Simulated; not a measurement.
# P2Ir2Ba, PBE: a self-consistent calculation at fixed positions

Program: an electronic-structure code (development build), plane waves with its own PAW datasets. The cell matches entry 1531850 of the Crystallography Open Database, at 1.024 times its volume per atom.

## Input

Lengths are in Å, energies in eV and positions fractional. Keys for the starting density, mixing and convergence are left out.

```yaml
crystal:
  lattice:
    - [0.0, 3.977862, 0.0]
    - [3.977862, 0.0, 0.0]
    - [1.988931, 1.988931, -6.336756]
  atoms:
    - { symbol: P, position: [0.3523, 0.3523, 0.2954] }
    - { symbol: P, position: [0.6477, 0.6477, 0.7046] }
    - { symbol: Ir, position: [0.75, 0.25, 0.5] }
    - { symbol: Ir, position: [0.25, 0.75, 0.5] }
    - { symbol: Ba, position: [0.0, 0.0, 0.0] }
kpoints:
  mp_grid: { grid: [5, 5, 3], shift: [0.0, 0.0, 0.0] }
magnetization:
  spin_polarized: false
scf:
  occupations: { method: fermi_dirac }
  lower_state_search: "off"
hamiltonian:
  pseudopotentials: { kind: paw }
  xc: pbe
basis:
  ecutwfc: 420
```

## Result

- Free energy: -31335.8766 eV per cell, -6267.1753 eV per atom (its zero depends on the PAW datasets)
- Energy extrapolated to zero smearing: -31335.8348 eV per cell
- Valence electrons: 54
- k-points at the start of the run: 24
- Spin: not polarised

Electrons near each atom are the smooth valence density's integral over a sphere (radii in Å: P 1.39, Ir 1.40, Ba 1.40). The spheres may overlap, only waves up to 11 Å⁻¹ are summed, and the values aren't ionic charges.

| Atom | Electrons |
|---|---|
| P 1 | 5.08 |
| P 2 | 5.08 |
| Ir 3 | 16.27 |
| Ir 4 | 16.27 |
| Ba 5 | 7.39 |

Long-wave Fourier components of the smooth valence density, as its integral over the cell times exp(-iG·r), in electrons:

| h k l | d, Å | Re | Im |
|---|---|---|---|
| 0 0 1 | 6.337 | -24.6 | 0.00 |
| 0 1 0 | 3.795 | 1.68 | 0.00 |
| 0 1 1 | 3.795 | 1.68 | 0.00 |
| 1 0 0 | 3.795 | 1.68 | 0.00 |
| 1 0 1 | 3.795 | 1.68 | 0.00 |
| 0 0 2 | 3.168 | 21.1 | 0.00 |
| 0 1 2 | 2.896 | 6.12 | 0.00 |
| 0 1 -1 | 2.896 | 6.12 | 0.00 |
| 1 0 2 | 2.896 | 6.12 | 0.00 |
| 1 0 -1 | 2.896 | 6.12 | 0.00 |
| 1 1 1 | 2.813 | -12.6 | 0.00 |
| 1 -1 0 | 2.813 | -12.6 | 0.00 |
| 1 1 0 | 2.571 | 18.6 | 0.00 |
| 1 1 2 | 2.571 | 18.6 | 0.00 |

This state isn't known to be the ground state.
